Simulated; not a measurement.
# Ge4Pt4Se4, r2SCAN: a self-consistent calculation at fixed positions

Program: an electronic-structure code (development build), plane waves with its own PAW datasets. The cell is disordered. It was generated, and needn't be a real material.

## Input

Lengths are in Å, energies in eV and positions fractional. Keys for the starting density, mixing and convergence are left out.

```yaml
crystal:
  lattice:
    - [6.184715, -0.556165, 0.700044]
    - [0.420545, 5.519713, 0.505985]
    - [0.59122, 1.524432, 7.245406]
  atoms:
    - { symbol: Ge, position: [0.626008, 0.076993, 0.414379] }
    - { symbol: Ge, position: [0.294111, 0.847478, 0.076397] }
    - { symbol: Ge, position: [0.923808, 0.384631, 0.692273] }
    - { symbol: Ge, position: [0.365713, 0.670052, 0.457523] }
    - { symbol: Pt, position: [0.137853, 0.294293, 0.359416] }
    - { symbol: Pt, position: [0.60867, 0.232302, 0.024348] }
    - { symbol: Pt, position: [0.69982, 0.669103, 0.154834] }
    - { symbol: Pt, position: [0.329747, 0.175686, 0.704068] }
    - { symbol: Se, position: [0.179981, 0.440451, 0.961055] }
    - { symbol: Se, position: [0.972838, 0.804124, 0.375497] }
    - { symbol: Se, position: [0.981057, 0.847514, 0.725509] }
    - { symbol: Se, position: [0.553286, 0.720329, 0.795397] }
kpoints:
  mp_grid: { grid: [3, 4, 3], shift: [0.5, 0.0, 0.5] }
magnetization:
  spin_polarized: false
scf:
  occupations: { method: fermi_dirac }
  lower_state_search: "off"
hamiltonian:
  pseudopotentials: { kind: paw }
  xc: r2scan
basis:
  ecutwfc: 500
```

## Result

- Free energy: -89266.0332 eV per cell, -7438.8361 eV per atom (its zero depends on the PAW datasets)
- Energy extrapolated to zero smearing: -89265.9488 eV per cell
- Valence electrons: 192
- k-points at the start of the run: 19
- Spin: not polarised

Electrons near each atom are the smooth valence density's integral over a sphere (radii in Å: Ge 1.40, Pt 1.40, Se 1.40). The spheres may overlap, only waves up to 11 Å⁻¹ are summed, and the values aren't ionic charges.

| Atom | Electrons |
|---|---|
| Ge 1 | 12.61 |
| Ge 2 | 12.72 |
| Ge 3 | 12.69 |
| Ge 4 | 12.75 |
| Pt 5 | 16.77 |
| Pt 6 | 16.74 |
| Pt 7 | 16.72 |
| Pt 8 | 16.83 |
| Se 9 | 14.89 |
| Se 10 | 15.03 |
| Se 11 | 14.96 |
| Se 12 | 14.95 |

Long-wave Fourier components of the smooth valence density, as the integral over the cell of the density times exp(-iG·r), in electrons:

| h k l | d, Å | Re | Im |
|---|---|---|---|
| 0 0 1 | 6.974 | -0.52 | 4.94 |
| 1 0 0 | 6.148 | -3.05 | -11.7 |
| 0 1 0 | 5.296 | -3.12 | 9.79 |
| 1 0 1 | 5.085 | -12.3 | 6.87 |
| 0 1 1 | 5.014 | -5.15 | -1.21 |
| 1 0 -1 | 4.250 | -24.7 | 2.06 |
| 1 -1 0 | 4.132 | 3.56 | 4.06 |
| 1 1 1 | 4.035 | 8.69 | -11.9 |
| 1 1 0 | 3.903 | -19.6 | 5.29 |
| 1 -1 -1 | 3.752 | -9.97 | -9.94 |
| 0 1 -1 | 3.710 | -19.0 | 1.05 |
| 0 0 2 | 3.487 | -4.09 | 9.40 |
| 0 1 2 | 3.430 | -3.98 | -11.0 |
| 1 -1 1 | 3.386 | -2.48 | -3.31 |

This state isn't known to be the ground state.
